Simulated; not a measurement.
# Se4Li2La2, a composed functional: a self-consistent calculation at fixed positions

Program: an electronic-structure code (development build), plane waves with its own PAW datasets. The cell is a known structure type with other elements put in, at an estimated volume. It was generated, and needn't be a real material.

## Input

Lengths are in Å, energies in eV and positions fractional. Keys for the starting density, mixing and convergence are left out.

```yaml
crystal:
  lattice:
    - [1.865009, 3.23029, 0.0]
    - [-1.865009, 3.23029, 0.0]
    - [0.0, 0.0, 14.445283]
  atoms:
    - { symbol: Se, position: [0.3333, 0.3334, 0.128] }
    - { symbol: Se, position: [0.6666, 0.6667, 0.628] }
    - { symbol: Se, position: [0.3333, 0.3334, 0.372] }
    - { symbol: Se, position: [0.6667, 0.6667, 0.872] }
    - { symbol: Li, position: [0.0, 0.0, 0.0] }
    - { symbol: Li, position: [0.0, 0.0, 0.5] }
    - { symbol: La, position: [0.0, 0.0, 0.25] }
    - { symbol: La, position: [0.0, 0.0, 0.75] }
kpoints:
  mp_grid: { grid: [3, 3, 1], shift: [0, 0, 0] }
magnetization:
  spin_polarized: false
scf:
  occupations: { method: cold, width: 0.1051 }
hamiltonian:
  pseudopotentials: { kind: paw }
  xc:
    exchange: pbe
    correlation: pbe
    exx: { coeff: 0.295, omega: 0.244 }
basis:
  ecutwfc: 420
```

## Result

The hybrid ran on the mesh above. Its free energy and density were then corrected to a 6×6×2 mesh, by adding the change that a PBE run showed between the two meshes.

- Free energy: -34815.2169 eV per cell, -4351.9021 eV per atom (its zero depends on the PAW datasets)
- Valence electrons: 92
- k-points at the start of the run: 4
- Spin: not polarised

Electrons near each atom are the smooth valence density's integral over a sphere (radii in Å: Se 1.40, Li 1.40, La 1.40). The spheres may overlap, only waves up to 11 Å⁻¹ are summed, and the values aren't ionic charges.

| Atom | Electrons |
|---|---|
| Se 1 | 15.30 |
| Se 2 | 15.30 |
| Se 3 | 15.30 |
| Se 4 | 15.30 |
| Li 5 | 2.47 |
| Li 6 | 2.47 |
| La 7 | 8.44 |
| La 8 | 8.44 |

Long-wave Fourier components of the smooth valence density, as its integral over the cell times exp(-iG·r), in electrons:

| h k l | d, Å | Re | Im |
|---|---|---|---|
| 0 0 2 | 7.223 | -14.9 | 0.00 |
| 0 0 4 | 3.611 | -34.4 | 0.00 |
| 0 1 0 | 3.230 | -10.1 | 0.01 |
| 1 0 0 | 3.230 | -10.1 | 0.00 |
| 1 1 0 | 3.230 | -10.1 | 0.00 |
| 0 1 1 | 3.152 | -28.4 | 0.01 |
| 0 1 -1 | 3.152 | 28.4 | -0.01 |
| 1 1 1 | 3.152 | 28.4 | 0.00 |
| 1 1 -1 | 3.152 | -28.4 | 0.01 |
| 1 0 1 | 3.152 | -28.4 | 0.00 |
| 1 0 -1 | 3.152 | 28.4 | 0.01 |
| 0 1 2 | 2.949 | -3.41 | 0.00 |
| 0 1 -2 | 2.949 | -3.41 | 0.00 |
| 1 0 2 | 2.949 | -3.42 | 0.01 |

This state isn't known to be the ground state.
